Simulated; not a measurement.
# Sc6Ag6KSn5, r2SCAN: a self-consistent calculation at fixed positions

Program: an electronic-structure code (development build), plane waves with its own PAW datasets. The cell is a crystal's, with a point defect. It was generated, and needn't be a real material.

## Input

Lengths are in Å, energies in eV and positions fractional. Keys for the starting density, mixing and convergence are left out.

```yaml
crystal:
  lattice:
    - [3.474075, 6.219436, 0.008618]
    - [-3.608689, 6.303252, 4.410617]
    - [3.577701, -6.273167, 4.342802]
  atoms:
    - { symbol: Sc, position: [0.525928, 0.46667, 0.008957] }
    - { symbol: Sc, position: [0.558131, 0.941832, 0.504397] }
    - { symbol: Sc, position: [0.377403, 0.26959, 0.25802] }
    - { symbol: Sc, position: [0.402778, 0.766698, 0.754005] }
    - { symbol: Sc, position: [0.027664, 0.978733, 0.426253] }
    - { symbol: Sc, position: [0.041923, 0.509942, 0.943171] }
    - { symbol: Ag, position: [0.266947, 0.846336, 0.133437] }
    - { symbol: Ag, position: [0.264301, 0.349998, 0.603059] }
    - { symbol: Ag, position: [0.706463, 0.972685, 0.952125] }
    - { symbol: Ag, position: [0.774652, 0.540075, 0.4933] }
    - { symbol: Ag, position: [0.006685, 0.606437, 0.373019] }
    - { symbol: Ag, position: [0.044512, 0.137723, 0.909344] }
    - { symbol: K, position: [0.663526, 0.831272, 0.148405] }
    - { symbol: Sn, position: [0.697988, 0.293664, 0.668411] }
    - { symbol: Sn, position: [0.339857, 0.620296, 0.319911] }
    - { symbol: Sn, position: [0.355078, 0.205946, 0.803926] }
    - { symbol: Sn, position: [0.986381, 0.281698, 0.250711] }
    - { symbol: Sn, position: [0.990734, 0.766981, 0.715532] }
kpoints:
  mp_grid: { grid: [3, 3, 3], shift: [0.0, 0.0, 0.5] }
magnetization:
  spin_polarized: false
scf:
  occupations: { method: fermi_dirac }
  lower_state_search: "off"
hamiltonian:
  pseudopotentials: { kind: paw }
  xc: r2scan
basis:
  ecutwfc: 500
```

## Result

- Free energy: -90200.5305 eV per cell, -5011.1406 eV per atom (its zero depends on the PAW datasets)
- Energy extrapolated to zero smearing: -90200.3597 eV per cell
- Valence electrons: 259
- k-points at the start of the run: 14
- Spin: not polarised

Electrons near each atom are the smooth valence density's integral over a sphere (radii in Å: Sc 1.40, Ag 1.40, K 1.40, Sn 1.40). The spheres may overlap, only waves up to 11 Å⁻¹ are summed, and the values aren't ionic charges.

| Atom | Electrons |
|---|---|
| Sc 1 | 9.60 |
| Sc 2 | 9.47 |
| Sc 3 | 9.53 |
| Sc 4 | 9.40 |
| Sc 5 | 9.36 |
| Sc 6 | 9.45 |
| Ag 7 | 18.17 |
| Ag 8 | 18.49 |
| Ag 9 | 18.16 |
| Ag 10 | 18.31 |
| Ag 11 | 18.44 |
| Ag 12 | 18.18 |
| K 13 | 8.17 |
| Sn 14 | 12.36 |
| Sn 15 | 12.61 |
| Sn 16 | 12.82 |
| Sn 17 | 12.53 |
| Sn 18 | 12.50 |

Long-wave Fourier components of the smooth valence density, as its integral over the cell times exp(-iG·r), in electrons:

| h k l | d, Å | Re | Im |
|---|---|---|---|
| 0 1 0 | 7.184 | -9.49 | -0.03 |
| 0 0 1 | 7.120 | -5.67 | 2.49 |
| 1 1 -1 | 6.253 | 32.5 | 0.10 |
| 0 1 -1 | 6.203 | 14.8 | -17.3 |
| 1 0 0 | 6.102 | 16.4 | -17.3 |
| 1 1 0 | 5.530 | -15.9 | 5.44 |
| 1 0 -1 | 5.518 | 2.22 | 1.96 |
| 0 1 1 | 4.377 | 59.5 | 6.90 |
| 1 2 -1 | 4.186 | -19.2 | -0.30 |
| 1 1 -2 | 4.156 | -8.98 | 5.04 |
| 1 -1 0 | 4.091 | -0.17 | 3.82 |
| 1 0 1 | 4.072 | -15.8 | -11.6 |
| 0 2 -1 | 3.753 | 2.89 | 18.7 |
| 0 1 -2 | 3.725 | 0.45 | 4.80 |

This state isn't known to be the ground state.
